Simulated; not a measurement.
# Yb2Cr4, LDA: a self-consistent calculation at fixed positions

Program: an electronic-structure code (development build), plane waves with its own PAW datasets. The cell is a known structure type with other elements put in, at an estimated volume. It was generated, and needn't be a real material.

## Input

Lengths are in Å, energies in eV and positions fractional. Keys for the starting density, mixing and convergence are left out.

```yaml
crystal:
  lattice:
    - [0.0, 3.602245, 3.602245]
    - [3.602245, 0.0, 3.602245]
    - [3.602245, 3.602245, 0.0]
  atoms:
    - { symbol: Yb, position: [0.0, 0.0, 0.0] }
    - { symbol: Yb, position: [0.25, 0.25, 0.25] }
    - { symbol: Cr, position: [0.625, 0.625, 0.625] }
    - { symbol: Cr, position: [0.125, 0.625, 0.625] }
    - { symbol: Cr, position: [0.625, 0.625, 0.125] }
    - { symbol: Cr, position: [0.625, 0.125, 0.625] }
kpoints:
  mp_grid: { grid: [4, 4, 4], shift: [0.0, 0.0, 0.0] }
magnetization:
  spin_polarized: false
scf:
  occupations: { method: fermi_dirac }
  lower_state_search: "off"
hamiltonian:
  pseudopotentials: { kind: paw }
  xc: lda
basis:
  ecutwfc: 420
```

## Result

- Free energy: -40410.7783 eV per cell, -6735.1297 eV per atom (its zero depends on the PAW datasets)
- Energy extrapolated to zero smearing: -40410.5281 eV per cell
- Valence electrons: 104
- k-points at the start of the run: 8
- Spin: not polarised

Electrons near each atom are the smooth valence density's integral over a sphere (radii in Å: Yb 1.40, Cr 1.40). The spheres may overlap, only waves up to 11 Å⁻¹ are summed, and the values aren't ionic charges.

| Atom | Electrons |
|---|---|
| Yb 1 | 22.36 |
| Yb 2 | 22.36 |
| Cr 3 | 13.68 |
| Cr 4 | 13.68 |
| Cr 5 | 13.68 |
| Cr 6 | 13.68 |

Long-wave Fourier components of the smooth valence density, as its integral over the cell times exp(-iG·r), in electrons:

| h k l | d, Å | Re | Im |
|---|---|---|---|
| 0 0 1 | 4.160 | 3.41 | -3.41 |
| 0 1 0 | 4.160 | 3.41 | -3.41 |
| 1 0 0 | 4.160 | 3.41 | -3.41 |
| 1 1 1 | 4.160 | 3.41 | 3.41 |
| 0 1 -1 | 2.547 | 29.4 | 0.00 |
| 1 0 -1 | 2.547 | 29.4 | 0.00 |
| 1 1 2 | 2.547 | 29.4 | 0.00 |
| 1 2 1 | 2.547 | 29.4 | 0.00 |
| 1 -1 0 | 2.547 | 29.4 | 0.00 |
| 2 1 1 | 2.547 | 29.4 | 0.00 |
| 0 1 2 | 2.172 | 22.9 | 22.9 |
| 0 2 1 | 2.172 | 22.9 | 22.9 |
| 1 0 2 | 2.172 | 22.9 | 22.9 |
| 1 1 -1 | 2.172 | 22.9 | -22.9 |

This state isn't known to be the ground state.
